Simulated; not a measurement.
# MgTl, PBEsol: a self-consistent calculation at fixed positions

Program: an electronic-structure code (development build), plane waves with its own PAW datasets. The cell is a known structure type with other elements put in, at an estimated volume, with no exact symmetry. It was generated, and needn't be a real material.

## Input

Lengths are in Å, energies in eV and positions fractional. Keys for the starting density, mixing and convergence are left out.

```yaml
crystal:
  lattice:
    - [3.56272165, 0.00395843, 0.0045638]
    - [0.00395843, 3.55819288, -0.00466686]
    - [0.0045638, -0.00466686, 3.59163738]
  atoms:
    - { symbol: Mg, position: [0.014155, 0.996431, 0.014279] }
    - { symbol: Tl, position: [0.518135, 0.538964, 0.468332] }
kpoints:
  mp_grid: { grid: [5, 5, 5], shift: [0.0, 0.5, 0.5] }
magnetization:
  spin_polarized: false
scf:
  occupations: { method: fermi_dirac, width: 0.0109 }
  lower_state_search: "off"
hamiltonian:
  pseudopotentials: { kind: paw }
  xc: pbesol
basis:
  ecutwfc: 420
```

## Result

- Free energy: -13207.8354 eV per cell, -6603.9177 eV per atom (its zero depends on the PAW datasets)
- Energy extrapolated to zero smearing: -13207.8348 eV per cell
- Valence electrons: 23
- k-points at the start of the run: 63
- Spin: not polarised

Electrons near each atom are the smooth valence density's integral over a sphere (radii in Å: Mg 1.40, Tl 1.40). The spheres may overlap, only waves up to 11 Å⁻¹ are summed, and the values aren't ionic charges.

| Atom | Electrons |
|---|---|
| Mg 1 | 8.86 |
| Tl 2 | 11.41 |

Long-wave Fourier components of the smooth valence density, as its integral over the cell times exp(-iG·r), in electrons:

| h k l | d, Å | Re | Im |
|---|---|---|---|
| 0 0 1 | 3.592 | -0.47 | -2.32 |
| 1 0 0 | 3.563 | -0.58 | 0.26 |
| 0 1 0 | 3.558 | -0.34 | 2.16 |
| 1 0 1 | 2.533 | 11.9 | -0.69 |
| 0 1 -1 | 2.531 | 11.5 | -1.64 |
| 1 0 -1 | 2.526 | 11.8 | -1.69 |
| 0 1 1 | 2.525 | 12.0 | -0.69 |
| 1 1 0 | 2.520 | 11.6 | -2.36 |
| 1 -1 0 | 2.515 | 11.9 | -0.01 |
| 1 -1 1 | 2.064 | 1.98 | -2.47 |
| 1 1 -1 | 2.063 | 2.48 | 2.25 |
| 1 1 1 | 2.063 | 1.86 | -0.28 |
| 1 -1 -1 | 2.057 | 1.90 | 0.14 |
| 0 0 2 | 1.796 | 8.04 | 0.21 |

This state isn't known to be the ground state.
